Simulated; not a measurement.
# LaSi2, PBE: a self-consistent calculation at fixed positions

Program: an electronic-structure code (development build), plane waves with its own PAW datasets. The cell is a known structure type with other elements put in, then strained and with its atoms displaced. It was generated, and needn't be a real material.

## Input

Lengths are in Å, energies in eV and positions fractional. Keys for the starting density, mixing and convergence are left out.

```yaml
crystal:
  lattice:
    - [3.848543, 0.072034, -0.131996]
    - [-1.861889, 3.231982, 0.047376]
    - [-0.142679, -0.023243, 4.372246]
  atoms:
    - { symbol: La, position: [0.011256, 0.983841, 0.022978] }
    - { symbol: Si, position: [0.328164, 0.646617, 0.47945] }
    - { symbol: Si, position: [0.675911, 0.345436, 0.488048] }
kpoints:
  mp_grid: { grid: [5, 6, 4], shift: [0.0, 0.0, 0.5] }
magnetization:
  spin_polarized: false
scf:
  occupations: { method: fermi_dirac }
  lower_state_search: "off"
hamiltonian:
  pseudopotentials: { kind: paw }
  xc: pbe
basis:
  ecutwfc: 420
```

## Result

- Free energy: -7522.6137 eV per cell, -2507.5379 eV per atom (its zero depends on the PAW datasets)
- Energy extrapolated to zero smearing: -7522.5881 eV per cell
- Valence electrons: 19
- k-points at the start of the run: 60
- Spin: not polarised

Electrons near each atom are the smooth valence density's integral over a sphere (radii in Å: La 1.40, Si 1.40). The spheres may overlap, only waves up to 11 Å⁻¹ are summed, and the values aren't ionic charges.

| Atom | Electrons |
|---|---|
| La 1 | 8.44 |
| Si 2 | 4.04 |
| Si 3 | 4.03 |

Long-wave Fourier components of the smooth valence density, as its integral over the cell times exp(-iG·r), in electrons:

| h k l | d, Å | Re | Im |
|---|---|---|---|
| 0 0 1 | 4.365 | 2.08 | -1.43 |
| 1 0 0 | 3.366 | 3.46 | -0.33 |
| 0 1 0 | 3.266 | 2.93 | 0.43 |
| 1 -1 0 | 3.258 | 3.28 | -0.75 |
| 1 0 -1 | 2.751 | 4.25 | 0.16 |
| 1 -1 -1 | 2.678 | 3.85 | -0.18 |
| 0 1 -1 | 2.627 | 3.80 | 0.68 |
| 0 1 1 | 2.604 | 3.86 | -0.02 |
| 1 0 1 | 2.588 | 3.46 | -0.57 |
| 1 -1 1 | 2.548 | 3.26 | -0.83 |
| 0 0 2 | 2.182 | 2.13 | -0.42 |
| 1 1 0 | 1.925 | 1.14 | 0.04 |
| 2 -1 0 | 1.920 | 1.04 | -0.27 |
| 1 0 -2 | 1.886 | 1.13 | 0.24 |

This state isn't known to be the ground state.
